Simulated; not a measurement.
# PuCl6Cs2, PBE: a self-consistent calculation at fixed positions

Program: an electronic-structure code (development build), plane waves with its own PAW datasets. The cell is a known structure type with other elements put in, at an estimated volume. It was generated, and needn't be a real material.

## Input

Lengths are in Å, energies in eV and positions fractional. Keys for the starting density, mixing and convergence are left out.

```yaml
crystal:
  lattice:
    - [7.61327999, 0.0, 0.0]
    - [-3.80663949, 6.59329612, 0.0]
    - [0.0, 0.0, 6.03742841]
  atoms:
    - { symbol: Pu, position: [0.0, 0.0, 0.0] }
    - { symbol: Cl, position: [0.178, 0.822, 0.256] }
    - { symbol: Cl, position: [0.178, 0.356, 0.256] }
    - { symbol: Cl, position: [0.644, 0.822, 0.256] }
    - { symbol: Cl, position: [0.822, 0.178, 0.744] }
    - { symbol: Cl, position: [0.356, 0.178, 0.744] }
    - { symbol: Cl, position: [0.822, 0.644, 0.744] }
    - { symbol: Cs, position: [0.3333, 0.6667, 0.75] }
    - { symbol: Cs, position: [0.6667, 0.3333, 0.25] }
kpoints:
  mp_grid: { grid: [3, 3, 3], shift: [0.0, 0.0, 0.5] }
magnetization:
  spin_polarized: true
scf:
  occupations: { method: gaussian, width: 0.0106 }
hamiltonian:
  pseudopotentials: { kind: paw }
  xc: pbe
basis:
  ecutwfc: 420
```

## Result

- Free energy: -32906.7022 eV per cell, -3656.3002 eV per atom (its zero depends on the PAW datasets)
- Energy extrapolated to zero smearing: -32906.7022 eV per cell
- Valence electrons: 76
- k-points at the start of the run: 10
- Spin: collinear
- Total spin moment of the cell: about 4.0 μB

Electrons near each atom are the smooth valence density's integral over a sphere (radii in Å: Pu 1.40, Cl 1.28, Cs 1.40). The spheres may overlap, only waves up to 11 Å⁻¹ are summed, and the values aren't ionic charges. The spin moments are the program's own, from other spheres that don't overlap.

| Atom | Electrons | Spin moment, μB |
|---|---|---|
| Pu 1 | 12.97 | 4.33 |
| Cl 2 | 6.16 | -0.09 |
| Cl 3 | 6.16 | -0.09 |
| Cl 4 | 6.16 | -0.09 |
| Cl 5 | 6.16 | -0.09 |
| Cl 6 | 6.16 | -0.09 |
| Cl 7 | 6.16 | -0.09 |
| Cs 8 | 6.68 | 0.00 |
| Cs 9 | 6.68 | 0.00 |

Long-wave Fourier components of the smooth valence density, as the integral over the cell of the density times exp(-iG·r), in electrons:

| h k l | d, Å | Re | Im |
|---|---|---|---|
| 0 1 0 | 6.593 | 9.35 | 0.00 |
| 1 0 0 | 6.593 | 9.35 | 0.00 |
| 1 -1 0 | 6.593 | 9.34 | 0.00 |
| 0 0 1 | 6.037 | 11.3 | 0.00 |
| 0 1 1 | 4.453 | 11.9 | 0.00 |
| 0 1 -1 | 4.453 | 9.05 | 0.00 |
| 1 0 1 | 4.453 | 9.05 | 0.00 |
| 1 0 -1 | 4.453 | 11.9 | 0.00 |
| 1 -1 1 | 4.453 | 11.9 | 0.00 |
| 1 -1 -1 | 4.453 | 9.05 | 0.00 |
| 1 1 0 | 3.807 | 9.33 | 0.00 |
| 1 -2 0 | 3.807 | 9.33 | 0.00 |
| 2 -1 0 | 3.807 | 9.33 | 0.00 |
| 0 2 0 | 3.297 | -7.10 | 0.00 |

This state isn't known to be the ground state. An open f shell has many self-consistent states, and a run often ends in a higher one.
